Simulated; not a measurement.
# Er2Ge2Ti2, PBE: a self-consistent calculation at fixed positions

Program: an electronic-structure code (development build), plane waves with its own PAW datasets. The cell matches entry 1526900 of the Crystallography Open Database, at 1.046 times its volume per atom.

## Input

Lengths are in Å, energies in eV and positions fractional. Keys for the starting density, mixing and convergence are left out.

```yaml
crystal:
  lattice:
    - [4.06162343, 0.0, 0.0]
    - [0.0, 4.06162343, 0.0]
    - [0.0, 0.0, 7.63597387]
  atoms:
    - { symbol: Er, position: [0.25, 0.25, 0.657], spin: 3.0 }
    - { symbol: Er, position: [0.75, 0.75, 0.343], spin: 3.0 }
    - { symbol: Ge, position: [0.25, 0.25, 0.254], spin: 0.0 }
    - { symbol: Ge, position: [0.75, 0.75, 0.746], spin: 0.0 }
    - { symbol: Ti, position: [0.75, 0.25, 0.0], spin: 1.0 }
    - { symbol: Ti, position: [0.25, 0.75, 0.0], spin: 1.0 }
kpoints:
  mp_grid: { grid: [5, 5, 3], shift: [0.5, 0.5, 0.5] }
magnetization:
  spin_polarized: true
scf:
  occupations: { method: fermi_dirac }
hamiltonian:
  pseudopotentials: { kind: paw }
  xc: pbe
basis:
  ecutwfc: 420
```

## Result

- Free energy: -37767.6515 eV per cell, -6294.6086 eV per atom (its zero depends on the PAW datasets)
- Energy extrapolated to zero smearing: -37767.4695 eV per cell
- Valence electrons: 96
- k-points at the start of the run: 38 (the crystal's symmetry wasn't imposed)
- Spin: collinear
- Total spin moment of the cell: about 5.9 μB

Electrons near each atom are the smooth valence density's integral over a sphere (radii in Å: Er 1.40, Ge 1.40, Ti 1.40). The spheres may overlap, only waves up to 11 Å⁻¹ are summed, and the values aren't ionic charges. The spin moments are the program's own, from other spheres that don't overlap.

| Atom | Electrons | Spin moment, μB |
|---|---|---|
| Er 1 | 19.91 | 2.62 |
| Er 2 | 19.91 | 2.62 |
| Ge 3 | 13.11 | 0.00 |
| Ge 4 | 13.11 | 0.00 |
| Ti 5 | 10.82 | 0.22 |
| Ti 6 | 10.82 | 0.22 |

Long-wave Fourier components of the smooth valence density, as its integral over the cell times exp(-iG·r), in electrons:

| h k l | d, Å | Re | Im |
|---|---|---|---|
| 0 0 1 | 7.636 | -1.06 | 0.00 |
| 0 0 2 | 3.818 | -17.8 | 0.00 |
| 0 1 1 | 3.586 | 5.44 | 0.00 |
| 0 1 -1 | 3.586 | -5.44 | 0.00 |
| 1 0 1 | 3.586 | 5.44 | 0.00 |
| 1 0 -1 | 3.586 | -5.44 | 0.00 |
| 1 1 0 | 2.872 | -33.1 | -0.01 |
| 1 -1 0 | 2.872 | 33.1 | 0.01 |
| 0 1 2 | 2.782 | -24.2 | 0.00 |
| 0 1 -2 | 2.782 | 24.2 | 0.00 |
| 1 0 2 | 2.782 | -24.2 | 0.00 |
| 1 0 -2 | 2.782 | 24.2 | 0.00 |
| 1 1 1 | 2.688 | 28.5 | 0.00 |
| 1 1 -1 | 2.688 | 28.5 | 0.00 |

This state isn't known to be the ground state. An open f shell has many self-consistent states, and a run often ends in a higher one.
